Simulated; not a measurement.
# Ba2CaTeGa6, r2SCAN: a self-consistent calculation at fixed positions

Program: an electronic-structure code (development build), plane waves with its own PAW datasets. The cell is a known structure type with other elements put in, at an estimated volume. It was generated, and needn't be a real material.

## Input

Lengths are in Å, energies in eV and positions fractional. Keys for the starting density, mixing and convergence are left out.

```yaml
crystal:
  lattice:
    - [0.0, 4.546895, 4.546895]
    - [4.546895, 0.0, 4.546895]
    - [4.546895, 4.546895, 0.0]
  atoms:
    - { symbol: Ba, position: [0.25, 0.25, 0.25] }
    - { symbol: Ba, position: [0.75, 0.75, 0.75] }
    - { symbol: Ca, position: [0.0, 0.0, 0.0] }
    - { symbol: Te, position: [0.5, 0.5, 0.5] }
    - { symbol: Ga, position: [0.731, 0.269, 0.269] }
    - { symbol: Ga, position: [0.269, 0.731, 0.269] }
    - { symbol: Ga, position: [0.269, 0.731, 0.731] }
    - { symbol: Ga, position: [0.731, 0.269, 0.731] }
    - { symbol: Ga, position: [0.269, 0.269, 0.731] }
    - { symbol: Ga, position: [0.731, 0.731, 0.269] }
kpoints:
  mp_grid: { grid: [4, 4, 4], shift: [0.0, 0.0, 0.0] }
magnetization:
  spin_polarized: false
scf:
  occupations: { method: fermi_dirac }
  lower_state_search: "off"
hamiltonian:
  pseudopotentials: { kind: paw }
  xc: r2scan
basis:
  ecutwfc: 500
```

## Result

- Free energy: -43469.5439 eV per cell, -4346.9544 eV per atom (its zero depends on the PAW datasets)
- Energy extrapolated to zero smearing: -43469.4818 eV per cell
- Valence electrons: 124
- k-points at the start of the run: 8
- Spin: not polarised

Electrons near each atom are the smooth valence density's integral over a sphere (radii in Å: Ba 1.40, Ca 1.40, Te 1.40, Ga 1.40). The spheres may overlap, only waves up to 11 Å⁻¹ are summed, and the values aren't ionic charges.

| Atom | Electrons |
|---|---|
| Ba 1 | 7.59 |
| Ba 2 | 7.59 |
| Ca 3 | 9.28 |
| Te 4 | 16.04 |
| Ga 5 | 12.73 |
| Ga 6 | 12.73 |
| Ga 7 | 12.73 |
| Ga 8 | 12.73 |
| Ga 9 | 12.73 |
| Ga 10 | 12.73 |

Long-wave Fourier components of the smooth valence density, as its integral over the cell times exp(-iG·r), in electrons:

| h k l | d, Å | Re | Im |
|---|---|---|---|
| 0 0 1 | 5.250 | -13.0 | 0.00 |
| 0 1 0 | 5.250 | -13.0 | 0.00 |
| 1 0 0 | 5.250 | -13.0 | 0.00 |
| 1 1 1 | 5.250 | -13.0 | 0.00 |
| 0 1 1 | 4.547 | 30.1 | 0.00 |
| 1 0 1 | 4.547 | 30.1 | 0.00 |
| 1 1 0 | 4.547 | 30.1 | 0.00 |
| 0 1 -1 | 3.215 | 5.74 | 0.00 |
| 1 0 -1 | 3.215 | 5.74 | 0.00 |
| 1 1 2 | 3.215 | 5.74 | 0.00 |
| 1 2 1 | 3.215 | 5.74 | 0.00 |
| 1 -1 0 | 3.215 | 5.74 | 0.00 |
| 2 1 1 | 3.215 | 5.74 | 0.00 |
| 1 1 -1 | 2.742 | -1.53 | 0.00 |

This state isn't known to be the ground state.
